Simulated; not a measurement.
# Cu2S2Fe2O6YClBi2, PBEsol: a self-consistent calculation at fixed positions

Program: an electronic-structure code (development build), plane waves with its own PAW datasets. The cell is a stack of two films. It was generated, and needn't be a real material.

## Input

Lengths are in Å, energies in eV and positions fractional. Keys for the starting density, mixing and convergence are left out.

```yaml
crystal:
  lattice:
    - [8.646462, -0.006137, -0.126041]
    - [0.002686, -3.807036, -0.051731]
    - [-0.120919, 0.11341, 8.266457]
  atoms:
    - { symbol: Cu, position: [0.588725, 0.485846, 0.333155], spin: 1.0 }
    - { symbol: Cu, position: [0.577525, 0.014576, 0.116107], spin: -1.0 }
    - { symbol: S, position: [0.435792, 0.492884, 0.124475] }
    - { symbol: S, position: [0.753155, 0.015974, 0.317468] }
    - { symbol: Fe, position: [0.085444, 0.043133, 0.090973], spin: 4.0 }
    - { symbol: Fe, position: [0.079769, 0.498931, 0.320543], spin: -4.0 }
    - { symbol: O, position: [0.999715, 0.571273, 0.087531] }
    - { symbol: O, position: [0.118725, 0.057031, 0.347658] }
    - { symbol: O, position: [0.848418, 0.218663, 0.834833] }
    - { symbol: O, position: [0.848138, 0.65393, 0.596529] }
    - { symbol: O, position: [0.173562, 0.19456, 0.849586] }
    - { symbol: O, position: [0.1616, 0.716021, 0.622726] }
    - { symbol: "Y", position: [0.996114, 0.208332, 0.604865] }
    - { symbol: Cl, position: [0.485836, 0.152246, 0.589768] }
    - { symbol: Bi, position: [0.705952, 0.703796, 0.853808] }
    - { symbol: Bi, position: [0.295924, 0.660718, 0.827854] }
kpoints:
  mp_grid: { grid: [2, 5, 2], shift: [0.0, 0.5, 0.5] }
magnetization:
  spin_polarized: true
scf:
  occupations: { method: fermi_dirac }
hamiltonian:
  pseudopotentials: { kind: paw }
  xc: pbesol
basis:
  ecutwfc: 420
```

## Result

- Free energy: -56547.8623 eV per cell, -3534.2414 eV per atom (its zero depends on the PAW datasets)
- Energy extrapolated to zero smearing: -56547.7242 eV per cell
- Valence electrons: 166
- k-points at the start of the run: 10
- Spin: collinear
- Total spin moment of the cell: about 0.3 μB

Electrons near each atom are the smooth valence density's integral over a sphere (radii in Å: Cu 1.40, S 1.32, Fe 1.40, O 0.95, Y 1.40, Cl 1.28, Bi 1.40). The spheres may overlap, only waves up to 11 Å⁻¹ are summed, and the values aren't ionic charges. The spin moments are the program's own, from other spheres that don't overlap.

| Atom | Electrons | Spin moment, μB |
|---|---|---|
| Cu 1 | 18.64 | 0.03 |
| Cu 2 | 18.90 | 0.01 |
| S 3 | 5.48 | 0.01 |
| S 4 | 5.24 | 0.01 |
| Fe 5 | 15.31 | 3.21 |
| Fe 6 | 15.88 | -2.77 |
| O 7 | 5.54 | 0.10 |
| O 8 | 5.68 | -0.13 |
| O 9 | 5.56 | 0.01 |
| O 10 | 5.55 | -0.02 |
| O 11 | 5.64 | 0.06 |
| O 12 | 5.65 | -0.04 |
| Y 13 | 9.01 | 0.00 |
| Cl 14 | 6.11 | 0.00 |
| Bi 15 | 12.60 | 0.00 |
| Bi 16 | 12.93 | 0.00 |

Long-wave Fourier components of the smooth valence density, as its integral over the cell times exp(-iG·r), in electrons:

| h k l | d, Å | Re | Im |
|---|---|---|---|
| 1 0 0 | 8.644 | 8.14 | 1.68 |
| 0 0 1 | 8.261 | 12.6 | -17.1 |
| 1 0 -1 | 6.061 | -12.6 | -9.21 |
| 1 0 1 | 5.887 | -1.82 | 5.42 |
| 2 0 0 | 4.322 | 19.9 | -50.7 |
| 0 0 2 | 4.131 | -17.7 | 1.58 |
| 2 0 -1 | 3.876 | 35.8 | 31.5 |
| 0 1 0 | 3.806 | -5.11 | 0.21 |
| 2 0 1 | 3.784 | -44.9 | -41.1 |
| 1 0 -2 | 3.770 | 7.50 | 4.24 |
| 1 0 2 | 3.685 | 1.54 | -4.57 |
| 0 1 -1 | 3.493 | 32.1 | 2.78 |
| 1 1 0 | 3.484 | -0.51 | -6.44 |
| 1 -1 0 | 3.482 | 2.85 | 6.81 |

This state isn't known to be the ground state.
